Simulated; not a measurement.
# Sn8O16, PBE +U: a self-consistent calculation at fixed positions

Program: an electronic-structure code (development build), plane waves with its own PAW datasets. The cell is a crystal's, with a point defect. It was generated, and needn't be a real material.

## Input

Lengths are in Å, energies in eV and positions fractional. Keys for the starting density, mixing and convergence are left out.

```yaml
crystal:
  lattice:
    - [4.74806658, 4.74806658, 0.0]
    - [-4.74806658, 4.74806658, 0.0]
    - [0.0, 0.0, 6.26744788]
  atoms:
    - { symbol: Sn, position: [0.0, 0.009234472, 0.011778663] }
    - { symbol: Sn, position: [0.0, 0.009234472, 0.488221337] }
    - { symbol: Sn, position: [0.5, 0.5, 0.0] }
    - { symbol: Sn, position: [0.5, 0.5, 0.5] }
    - { symbol: Sn, position: [0.5, 0.0, 0.25] }
    - { symbol: Sn, position: [0.5, 0.0, 0.75] }
    - { symbol: Sn, position: [0.0, 0.5, 0.25] }
    - { symbol: Sn, position: [0.0, 0.485642317, 0.75] }
    - { symbol: O, position: [0.304, 0.0, 0.0] }
    - { symbol: O, position: [0.304, 0.0, 0.5] }
    - { symbol: O, position: [0.804, 0.5, 0.0] }
    - { symbol: O, position: [0.804, 0.5, 0.5] }
    - { symbol: O, position: [0.696, 0.0, 0.0] }
    - { symbol: O, position: [0.696, 0.0, 0.5] }
    - { symbol: O, position: [0.196, 0.5, 0.0] }
    - { symbol: O, position: [0.196, 0.5, 0.5] }
    - { symbol: O, position: [0.5, 0.696, 0.25] }
    - { symbol: O, position: [0.5, 0.696, 0.75] }
    - { symbol: O, position: [0.0, 0.196, 0.25] }
    - { symbol: O, position: [0.0, 0.196, 0.75] }
    - { symbol: O, position: [0.5, 0.304, 0.25] }
    - { symbol: O, position: [0.5, 0.304, 0.75] }
    - { symbol: O, position: [0.0, 0.804, 0.25] }
    - { symbol: O, position: [0.0, 0.804, 0.75], spin: 1.0 }
kpoints:
  mp_grid: { grid: [3, 3, 3], shift: [0.5, 0.5, 0.5] }
magnetization:
  spin_polarized: true
scf:
  occupations: { method: fermi_dirac }
hamiltonian:
  pseudopotentials: { kind: paw }
  xc: pbe
  hubbard:
    projectors: all-electron-ortho-atomic
    sites: [{ species: O, l: p, u_eff: 5.64 }]
basis:
  ecutwfc: 420
total_charge: 1
```

## Result

- Free energy: -57247.5765 eV per cell, -2385.3157 eV per atom (its zero depends on the PAW datasets)
- Energy extrapolated to zero smearing: -57247.5765 eV per cell
- Valence electrons: 207
- k-points at the start of the run: 8
- Spin: collinear

Electrons near each atom are the smooth valence density's integral over a sphere (radii in Å: Sn 1.40, O 0.95). The spheres may overlap, only waves up to 11 Å⁻¹ are summed, and the values aren't ionic charges. The spin moments are the program's own, from other spheres that don't overlap.

| Atom | Electrons | Spin moment, μB |
|---|---|---|
| Sn 1 | 12.73 | 0.00 |
| Sn 2 | 12.73 | 0.00 |
| Sn 3 | 12.69 | 0.00 |
| Sn 4 | 12.69 | 0.00 |
| Sn 5 | 12.68 | 0.00 |
| Sn 6 | 12.69 | 0.00 |
| Sn 7 | 12.68 | 0.00 |
| Sn 8 | 12.73 | 0.00 |
| O 9 | 5.85 | 0.01 |
| O 10 | 5.85 | 0.01 |
| O 11 | 5.85 | 0.01 |
| O 12 | 5.85 | 0.01 |
| O 13 | 5.85 | 0.01 |
| O 14 | 5.85 | 0.01 |
| O 15 | 5.85 | 0.01 |
| O 16 | 5.85 | 0.01 |
| O 17 | 5.85 | 0.00 |
| O 18 | 5.86 | 0.00 |
| O 19 | 5.94 | 0.00 |
| O 20 | 5.88 | 0.00 |
| O 21 | 5.85 | 0.00 |
| O 22 | 5.86 | 0.00 |
| O 23 | 5.86 | 0.00 |
| O 24 | 5.53 | 0.83 |

Long-wave Fourier components of the smooth valence density, as its integral over the cell times exp(-iG·r), in electrons:

| h k l | d, Å | Re | Im |
|---|---|---|---|
| 0 1 0 | 6.715 | -0.12 | -2.64 |
| 1 0 0 | 6.715 | -0.31 | 0.00 |
| 0 0 1 | 6.267 | 0.00 | -1.98 |
| 1 1 0 | 4.748 | -0.09 | -2.40 |
| 1 -1 0 | 4.748 | -0.09 | 2.40 |
| 0 1 1 | 4.582 | 1.18 | -1.60 |
| 0 1 -1 | 4.582 | -1.18 | 1.60 |
| 1 0 1 | 4.582 | 0.00 | -1.81 |
| 1 0 -1 | 4.582 | 0.00 | 1.81 |
| 1 1 1 | 3.785 | 1.04 | -1.45 |
| 1 1 -1 | 3.785 | -1.04 | 1.45 |
| 1 -1 1 | 3.785 | -1.04 | -1.45 |
| 1 -1 -1 | 3.785 | 1.04 | 1.45 |
| 0 2 0 | 3.357 | 77.9 | -0.68 |

This state isn't known to be the ground state.
